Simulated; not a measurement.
# Nb4Se8Ga, PBE: a self-consistent calculation at fixed positions

Program: an electronic-structure code (development build), plane waves with its own PAW datasets. The cell is strained, with displaced atoms. It was generated, and needn't be a real material.

## Input

Lengths are in Å, energies in eV and positions fractional. Keys for the starting density, mixing and convergence are left out.

```yaml
crystal:
  lattice:
    - [0.023764, 5.257251, 5.269986]
    - [5.348432, -0.031399, 5.325148]
    - [5.321208, 5.28519, -0.004174]
  atoms:
    - { symbol: Nb, position: [0.371377, 0.421022, 0.384265] }
    - { symbol: Nb, position: [0.8428, 0.422153, 0.37029] }
    - { symbol: Nb, position: [0.410576, 0.396397, 0.796749] }
    - { symbol: Nb, position: [0.395007, 0.818265, 0.377328] }
    - { symbol: Se, position: [0.653421, 0.62363, 0.606496] }
    - { symbol: Se, position: [0.101748, 0.6516, 0.625951] }
    - { symbol: Se, position: [0.608321, 0.676624, 0.078118] }
    - { symbol: Se, position: [0.624511, 0.109359, 0.659374] }
    - { symbol: Se, position: [0.154066, 0.14529, 0.145643] }
    - { symbol: Se, position: [0.637672, 0.129168, 0.129732] }
    - { symbol: Se, position: [0.112476, 0.140693, 0.596483] }
    - { symbol: Se, position: [0.125517, 0.583052, 0.13784] }
    - { symbol: Ga, position: [0.018854, 0.9894, 0.971326] }
kpoints:
  mp_grid: { grid: [3, 3, 3], shift: [0.5, 0.0, 0.5] }
magnetization:
  spin_polarized: false
scf:
  occupations: { method: gaussian, width: 0.1889 }
  lower_state_search: "off"
hamiltonian:
  pseudopotentials: { kind: paw }
  xc: pbe
basis:
  ecutwfc: 420
```

## Result

- Free energy: -65752.8798 eV per cell, -5057.9138 eV per atom (its zero depends on the PAW datasets)
- Energy extrapolated to zero smearing: -65752.8055 eV per cell
- Valence electrons: 193
- k-points at the start of the run: 14
- Spin: not polarised

Electrons near each atom are the smooth valence density's integral over a sphere (radii in Å: Nb 1.40, Se 1.40, Ga 1.40). The spheres may overlap, only waves up to 11 Å⁻¹ are summed, and the values aren't ionic charges.

| Atom | Electrons |
|---|---|
| Nb 1 | 11.19 |
| Nb 2 | 11.48 |
| Nb 3 | 11.41 |
| Nb 4 | 11.43 |
| Se 5 | 15.31 |
| Se 6 | 15.21 |
| Se 7 | 15.14 |
| Se 8 | 15.14 |
| Se 9 | 15.08 |
| Se 10 | 15.05 |
| Se 11 | 15.16 |
| Se 12 | 15.27 |
| Ga 13 | 12.08 |

Long-wave Fourier components of the smooth valence density, as its integral over the cell times exp(-iG·r), in electrons:

| h k l | d, Å | Re | Im |
|---|---|---|---|
| 0 1 0 | 6.167 | -10.2 | -6.38 |
| 0 0 1 | 6.125 | -9.15 | -10.3 |
| 1 1 1 | 6.119 | -14.5 | 19.4 |
| 1 0 0 | 6.082 | -5.92 | -10.5 |
| 0 1 1 | 5.323 | 17.7 | 3.28 |
| 1 1 0 | 5.299 | 5.83 | -0.75 |
| 1 0 1 | 5.287 | -0.49 | 0.59 |
| 1 2 1 | 3.774 | 14.6 | -5.33 |
| 0 1 -1 | 3.764 | 15.2 | -4.55 |
| 1 -1 0 | 3.752 | 10.8 | 5.49 |
| 1 1 2 | 3.750 | 14.1 | -5.24 |
| 1 0 -1 | 3.737 | 11.1 | 2.60 |
| 2 1 1 | 3.722 | 12.5 | 18.5 |
| 0 2 1 | 3.219 | 12.8 | -5.68 |

This state isn't known to be the ground state.
